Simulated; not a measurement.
# La4Pd4Sn4, a composed functional: a self-consistent calculation at fixed positions

Program: an electronic-structure code (development build), plane waves with its own PAW datasets. The cell is a known structure type with other elements put in, then strained and with its atoms displaced. It was generated, and needn't be a real material.

## Input

Lengths are in Å, energies in eV and positions fractional. Keys for the starting density, mixing and convergence are left out.

```yaml
crystal:
  lattice:
    - [7.609342, 0.024475, -0.013691]
    - [0.025869, 8.056085, 0.055911]
    - [-0.008547, 0.033025, 4.792748]
  atoms:
    - { symbol: La, position: [0.497368, 0.205749, 0.76345] }
    - { symbol: La, position: [0.528051, 0.820479, 0.236547] }
    - { symbol: La, position: [0.023222, 0.709416, 0.258394] }
    - { symbol: La, position: [0.001794, 0.284469, 0.758895] }
    - { symbol: Pd, position: [0.686143, 0.571397, 0.741946] }
    - { symbol: Pd, position: [0.290214, 0.426257, 0.274999] }
    - { symbol: Pd, position: [0.790479, 0.082851, 0.300223] }
    - { symbol: Pd, position: [0.192304, 0.901644, 0.73606] }
    - { symbol: Sn, position: [0.782577, 0.922858, 0.732587] }
    - { symbol: Sn, position: [0.196083, 0.069422, 0.257664] }
    - { symbol: Sn, position: [0.684629, 0.413648, 0.257533] }
    - { symbol: Sn, position: [0.300041, 0.567689, 0.752054] }
kpoints:
  mp_grid: { grid: [3, 3, 4], shift: [0.0, 0.5, 0.5] }
magnetization:
  spin_polarized: false
scf:
  occupations: { method: fermi_dirac }
  lower_state_search: "off"
hamiltonian:
  pseudopotentials: { kind: paw }
  xc: { exchange: r2scan, correlation: pbe }
basis:
  ecutwfc: 500
```

## Result

- Free energy: -77160.5639 eV per cell, -6430.0470 eV per atom (its zero depends on the PAW datasets)
- Energy extrapolated to zero smearing: -77160.4344 eV per cell
- Valence electrons: 172
- k-points at the start of the run: 18
- Spin: not polarised

Electrons near each atom are the smooth valence density's integral over a sphere (radii in Å: La 1.40, Pd 1.40, Sn 1.40). The spheres may overlap, only waves up to 11 Å⁻¹ are summed, and the values aren't ionic charges.

| Atom | Electrons |
|---|---|
| La 1 | 8.21 |
| La 2 | 8.21 |
| La 3 | 8.18 |
| La 4 | 8.17 |
| Pd 5 | 17.31 |
| Pd 6 | 17.36 |
| Pd 7 | 17.45 |
| Pd 8 | 17.33 |
| Sn 9 | 12.51 |
| Sn 10 | 12.41 |
| Sn 11 | 12.37 |
| Sn 12 | 12.42 |

Long-wave Fourier components of the smooth valence density, as its integral over the cell times exp(-iG·r), in electrons:

| h k l | d, Å | Re | Im |
|---|---|---|---|
| 0 1 0 | 8.055 | 0.62 | -0.23 |
| 1 0 0 | 7.609 | -2.74 | -0.21 |
| 1 1 0 | 5.550 | 23.7 | 4.92 |
| 1 -1 0 | 5.514 | 18.2 | 2.57 |
| 0 0 1 | 4.792 | -10.1 | 0.83 |
| 0 1 1 | 4.144 | -25.9 | -0.49 |
| 0 1 -1 | 4.094 | 19.9 | 3.44 |
| 1 0 -1 | 4.062 | -1.37 | -1.79 |
| 1 0 1 | 4.048 | -2.47 | -3.56 |
| 0 2 0 | 4.028 | 33.2 | 4.46 |
| 2 0 0 | 3.805 | -53.2 | -12.9 |
| 1 1 1 | 3.639 | 8.88 | -2.17 |
| 1 -1 -1 | 3.639 | -12.6 | -5.28 |
| 1 1 -1 | 3.615 | -16.4 | -6.55 |

This state isn't known to be the ground state.
